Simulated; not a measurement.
# O2Pa2Br6, a composed functional: a self-consistent calculation at fixed positions

Program: an electronic-structure code (development build), plane waves with its own PAW datasets. The cell is a crystal's, with a point defect. It was generated, and needn't be a real material.

## Input

Lengths are in Å, energies in eV and positions fractional. Keys for the starting density, mixing and convergence are left out.

```yaml
crystal:
  lattice:
    - [-0.023816, 3.836184, 0.005131]
    - [8.27526, -1.970115, 0.185769]
    - [3.471732, -0.034387, -8.230165]
  atoms:
    - { symbol: O, position: [0.718538, 0.451051, 0.581549] }
    - { symbol: O, position: [0.26588, 0.543664, 0.428217] }
    - { symbol: Pa, position: [0.184219, 0.369466, 0.691001] }
    - { symbol: Br, position: [0.793982, 0.592448, 0.313711] }
    - { symbol: Br, position: [0.340286, 0.66283, 0.754195] }
    - { symbol: Pa, position: [0.688475, 0.328947, 0.25007] }
    - { symbol: Br, position: [0.622515, 0.230934, 0.937973] }
    - { symbol: Br, position: [0.373808, 0.750506, 0.076875] }
    - { symbol: Br, position: [0.068203, 0.098894, 0.644118] }
    - { symbol: Br, position: [0.967329, 0.898106, 0.351535] }
kpoints:
  mp_grid: { grid: [5, 3, 2], shift: [0.5, 0.5, 0.0] }
magnetization:
  spin_polarized: false
scf:
  occupations: { method: fermi_dirac }
  lower_state_search: "off"
hamiltonian:
  pseudopotentials: { kind: paw }
  xc: { exchange: slater, correlation: lda }
basis:
  ecutwfc: 420
```

## Result

- Free energy: -43832.8065 eV per cell, -4383.2807 eV per atom (its zero depends on the PAW datasets)
- Energy extrapolated to zero smearing: -43832.6662 eV per cell
- Valence electrons: 80
- k-points at the start of the run: 16
- Spin: not polarised

Electrons near each atom are the smooth valence density's integral over a sphere (radii in Å: O 0.95, Pa 1.40, Br 1.40). The spheres may overlap, only waves up to 11 Å⁻¹ are summed, and the values aren't ionic charges.

| Atom | Electrons |
|---|---|
| O 1 | 5.72 |
| O 2 | 5.55 |
| Pa 3 | 10.09 |
| Br 4 | 6.42 |
| Br 5 | 6.07 |
| Pa 6 | 9.69 |
| Br 7 | 6.16 |
| Br 8 | 5.96 |
| Br 9 | 6.25 |
| Br 10 | 5.97 |

Long-wave Fourier components of the smooth valence density, as its integral over the cell times exp(-iG·r), in electrons:

| h k l | d, Å | Re | Im |
|---|---|---|---|
| 0 0 1 | 8.307 | -12.9 | -0.44 |
| 0 1 0 | 7.687 | -21.1 | -8.49 |
| 0 1 1 | 7.088 | 17.0 | 1.13 |
| 0 1 -1 | 4.827 | 1.58 | 1.83 |
| 0 1 2 | 4.391 | -1.14 | 5.97 |
| 0 0 2 | 4.154 | -11.1 | -2.67 |
| 0 2 1 | 4.111 | -13.3 | -2.14 |
| 0 2 0 | 3.843 | -1.34 | 4.73 |
| 1 -1 0 | 3.731 | -1.78 | 0.31 |
| 1 0 0 | 3.713 | -0.41 | -0.74 |
| 0 2 2 | 3.544 | 8.14 | -3.28 |
| 1 -1 -1 | 3.527 | 2.20 | -3.81 |
| 1 0 1 | 3.503 | 3.08 | 2.58 |
| 1 -1 1 | 3.292 | -18.5 | 3.35 |

This state isn't known to be the ground state.
